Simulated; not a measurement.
# PtNiF6, a composed functional: a self-consistent calculation at fixed positions

Program: an electronic-structure code (development build), plane waves with its own PAW datasets. The cell is a known structure type with other elements put in, then strained and with its atoms displaced. It was generated, and needn't be a real material.

## Input

Lengths are in Å, energies in eV and positions fractional. Keys for the starting density, mixing and convergence are left out.

```yaml
crystal:
  lattice:
    - [5.042336, -0.008502, -0.016693]
    - [-2.528532, 4.340104, -0.02156]
    - [-0.01046, -2.922359, 4.637136]
  atoms:
    - { symbol: Pt, position: [0.002102, 0.005129, 0.997174] }
    - { symbol: Ni, position: [0.518665, 0.012027, 0.490378] }
    - { symbol: F, position: [0.253958, 0.899486, 0.753038] }
    - { symbol: F, position: [0.889759, 0.142442, 0.772285] }
    - { symbol: F, position: [0.637046, 0.504084, 0.743135] }
    - { symbol: F, position: [0.761999, 0.13276, 0.251159] }
    - { symbol: F, position: [0.116347, 0.906087, 0.24384] }
    - { symbol: F, position: [0.359418, 0.484831, 0.233747] }
kpoints:
  mp_grid: { grid: [4, 5, 4], shift: [0.0, 0.5, 0.0] }
magnetization:
  spin_polarized: false
scf:
  occupations: { method: fermi_dirac, width: 0.0392 }
  lower_state_search: "off"
hamiltonian:
  pseudopotentials: { kind: paw }
  xc: { exchange: { slater: 0.52, rpbe: 0.48 }, correlation: lda }
basis:
  ecutwfc: 420
```

## Result

- Free energy: -23082.0239 eV per cell, -2885.2530 eV per atom (its zero depends on the PAW datasets)
- Energy extrapolated to zero smearing: -23081.9851 eV per cell
- Valence electrons: 78
- k-points at the start of the run: 42
- Spin: not polarised

Electrons near each atom are the smooth valence density's integral over a sphere (radii in Å: Pt 1.40, Ni 1.38, F 0.96). The spheres may overlap, only waves up to 11 Å⁻¹ are summed, and the values aren't ionic charges.

| Atom | Electrons |
|---|---|
| Pt 1 | 18.07 |
| Ni 2 | 17.68 |
| F 3 | 6.72 |
| F 4 | 6.77 |
| F 5 | 6.75 |
| F 6 | 6.74 |
| F 7 | 6.79 |
| F 8 | 6.78 |

Long-wave Fourier components of the smooth valence density, as its integral over the cell times exp(-iG·r), in electrons:

| h k l | d, Å | Re | Im |
|---|---|---|---|
| 0 0 1 | 4.617 | 0.00 | -0.69 |
| 1 -1 0 | 4.162 | 0.04 | 0.45 |
| 0 1 -1 | 4.154 | -0.56 | 1.40 |
| 1 0 0 | 4.137 | -0.06 | 1.31 |
| 1 0 -1 | 3.706 | 32.1 | -2.79 |
| 1 -1 1 | 3.695 | 33.0 | 0.54 |
| 0 1 0 | 3.652 | 32.2 | -4.12 |
| 0 1 -2 | 2.724 | 16.2 | -3.29 |
| 1 -1 -1 | 2.711 | 17.4 | 0.76 |
| 1 0 1 | 2.693 | 18.5 | -1.57 |
| 2 -1 0 | 2.521 | 9.15 | -2.55 |
| 1 -2 1 | 2.511 | 7.29 | -0.12 |
| 1 1 -1 | 2.504 | 6.71 | -2.54 |
| 1 0 -2 | 2.350 | -3.14 | 1.10 |

This state isn't known to be the ground state.
